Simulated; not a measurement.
# NaRhCs2Al6, PBE: a self-consistent calculation at fixed positions

Program: an electronic-structure code (development build), plane waves with its own PAW datasets. The cell is a known structure type with other elements put in, then strained and with its atoms displaced. It was generated, and needn't be a real material.

## Input

Lengths are in Å, energies in eV and positions fractional. Keys for the starting density, mixing and convergence are left out.

```yaml
crystal:
  lattice:
    - [0.026237, 4.497285, 4.516755]
    - [4.483716, 0.013966, 4.529026]
    - [4.516145, 4.541985, -0.018463]
  atoms:
    - { symbol: Na, position: [0.479715, 0.519313, 0.505109] }
    - { symbol: Rh, position: [0.993807, 0.001363, 0.007717] }
    - { symbol: Cs, position: [0.245387, 0.2552, 0.256308] }
    - { symbol: Cs, position: [0.757995, 0.741853, 0.758044] }
    - { symbol: Al, position: [0.748829, 0.246715, 0.235915] }
    - { symbol: Al, position: [0.24849, 0.768069, 0.228597] }
    - { symbol: Al, position: [0.248569, 0.775669, 0.737228] }
    - { symbol: Al, position: [0.784239, 0.215241, 0.765168] }
    - { symbol: Al, position: [0.247566, 0.244205, 0.749644] }
    - { symbol: Al, position: [0.740812, 0.774214, 0.240158] }
kpoints:
  mp_grid: { grid: [4, 4, 4], shift: [0.0, 0.5, 0.5] }
magnetization:
  spin_polarized: false
scf:
  occupations: { method: fermi_dirac }
  lower_state_search: "off"
hamiltonian:
  pseudopotentials: { kind: paw }
  xc: pbe
basis:
  ecutwfc: 420
```

## Result

- Free energy: -22444.2151 eV per cell, -2244.4215 eV per atom (its zero depends on the PAW datasets)
- Energy extrapolated to zero smearing: -22444.1725 eV per cell
- Valence electrons: 62
- k-points at the start of the run: 32
- Spin: not polarised

Electrons near each atom are the smooth valence density's integral over a sphere (radii in Å: Na 1.40, Rh 1.40, Cs 1.40, Al 1.40). The spheres may overlap, only waves up to 11 Å⁻¹ are summed, and the values aren't ionic charges.

| Atom | Electrons |
|---|---|
| Na 1 | 9.30 |
| Rh 2 | 17.45 |
| Cs 3 | 6.88 |
| Cs 4 | 6.88 |
| Al 5 | 2.48 |
| Al 6 | 2.45 |
| Al 7 | 2.36 |
| Al 8 | 2.69 |
| Al 9 | 2.31 |
| Al 10 | 2.41 |

Long-wave Fourier components of the smooth valence density, as its integral over the cell times exp(-iG·r), in electrons:

| h k l | d, Å | Re | Im |
|---|---|---|---|
| 0 0 1 | 5.245 | 7.17 | -0.46 |
| 1 1 1 | 5.217 | 7.24 | -0.06 |
| 0 1 0 | 5.195 | 7.37 | 0.83 |
| 1 0 0 | 5.176 | 7.39 | -0.49 |
| 1 1 0 | 4.532 | 13.6 | 0.22 |
| 1 0 1 | 4.512 | 13.7 | 1.93 |
| 0 1 1 | 4.487 | 13.6 | -1.49 |
| 0 1 -1 | 3.208 | 23.6 | 0.05 |
| 1 1 2 | 3.203 | 23.6 | -1.81 |
| 1 0 -1 | 3.191 | 23.4 | 2.22 |
| 2 1 1 | 3.187 | 23.5 | 0.73 |
| 1 2 1 | 3.186 | 23.5 | -1.39 |
| 1 -1 0 | 3.161 | 23.2 | 2.32 |
| 1 1 -1 | 2.739 | 3.48 | 0.55 |

This state isn't known to be the ground state.
